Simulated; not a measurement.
# OCH3F, a composed functional: a self-consistent calculation at fixed positions

Program: an electronic-structure code (development build), plane waves with its own PAW datasets. The system is an isolated atom, molecule or cluster in a periodic box.

## Input

Lengths are in Å, energies in eV and positions fractional. Keys for the starting density, mixing and convergence are left out.

```yaml
crystal:
  lattice:
    - [10.124262, 0.0, 0.0]
    - [0.0, 9.633547, 0.0]
    - [0.0, 0.0, 9.333694]
  atoms:
    - { symbol: O, position: [0.438252096, 0.43960983, 0.544065462] }
    - { symbol: C, position: [0.561939007, 0.486446644, 0.496145387] }
    - { symbol: H, position: [0.384586353, 0.414438595, 0.44907741] }
    - { symbol: H, position: [0.615413647, 0.516195212, 0.582839038] }
    - { symbol: H, position: [0.606799014, 0.404176438, 0.437936336] }
    - { symbol: F, position: [0.543382017, 0.595823562, 0.417160962] }
kpoints:
  mp_grid: { grid: [1, 1, 1], shift: [0.0, 0.0, 0.0] }
magnetization:
  spin_polarized: false
scf:
  occupations: { method: fermi_dirac, width: 0.0199 }
  lower_state_search: "off"
hamiltonian:
  pseudopotentials: { kind: paw }
  xc: { exchange: { rpw86: 0.2, slater: 0.8 }, correlation: pbe }
basis:
  ecutwfc: 420
```

## Result

- Free energy: -1628.4353 eV per cell, -271.4059 eV per atom (its zero depends on the PAW datasets)
- Energy extrapolated to zero smearing: -1628.4353 eV per cell
- Valence electrons: 20
- k-points at the start of the run: 1
- Spin: not polarised

Electrons near each atom are the smooth valence density's integral over a sphere (radii in Å: O 0.95, C 1.06, H 0.66, F 0.96). The spheres may overlap, only waves up to 11 Å⁻¹ are summed, and the values aren't ionic charges.

| Atom | Electrons |
|---|---|
| O 1 | 5.88 |
| C 2 | 5.49 |
| H 3 | 0.82 |
| H 4 | 0.98 |
| H 5 | 0.92 |
| F 6 | 6.90 |

Long-wave Fourier components of the smooth valence density, as its integral over the cell times exp(-iG·r), in electrons:

| h k l | d, Å | Re | Im |
|---|---|---|---|
| 1 0 0 | 10.124 | -17.7 | 1.61 |
| 0 1 0 | 9.633 | -17.3 | 0.58 |
| 0 0 1 | 9.334 | -17.8 | -1.95 |
| 1 1 0 | 6.979 | 13.6 | -2.14 |
| 1 -1 0 | 6.979 | 17.0 | -0.55 |
| 1 0 1 | 6.862 | 17.2 | 0.60 |
| 1 0 -1 | 6.862 | 14.4 | -3.19 |
| 0 1 1 | 6.703 | 17.7 | 1.15 |
| 0 1 -1 | 6.703 | 13.2 | -1.57 |
| 1 1 1 | 5.589 | -15.4 | 0.37 |
| 1 1 -1 | 5.589 | -8.93 | 2.67 |
| 1 -1 1 | 5.589 | -14.2 | -0.89 |
| 1 -1 -1 | 5.589 | -16.1 | 2.21 |
| 2 0 0 | 5.062 | 12.1 | -2.58 |

This state isn't known to be the ground state.
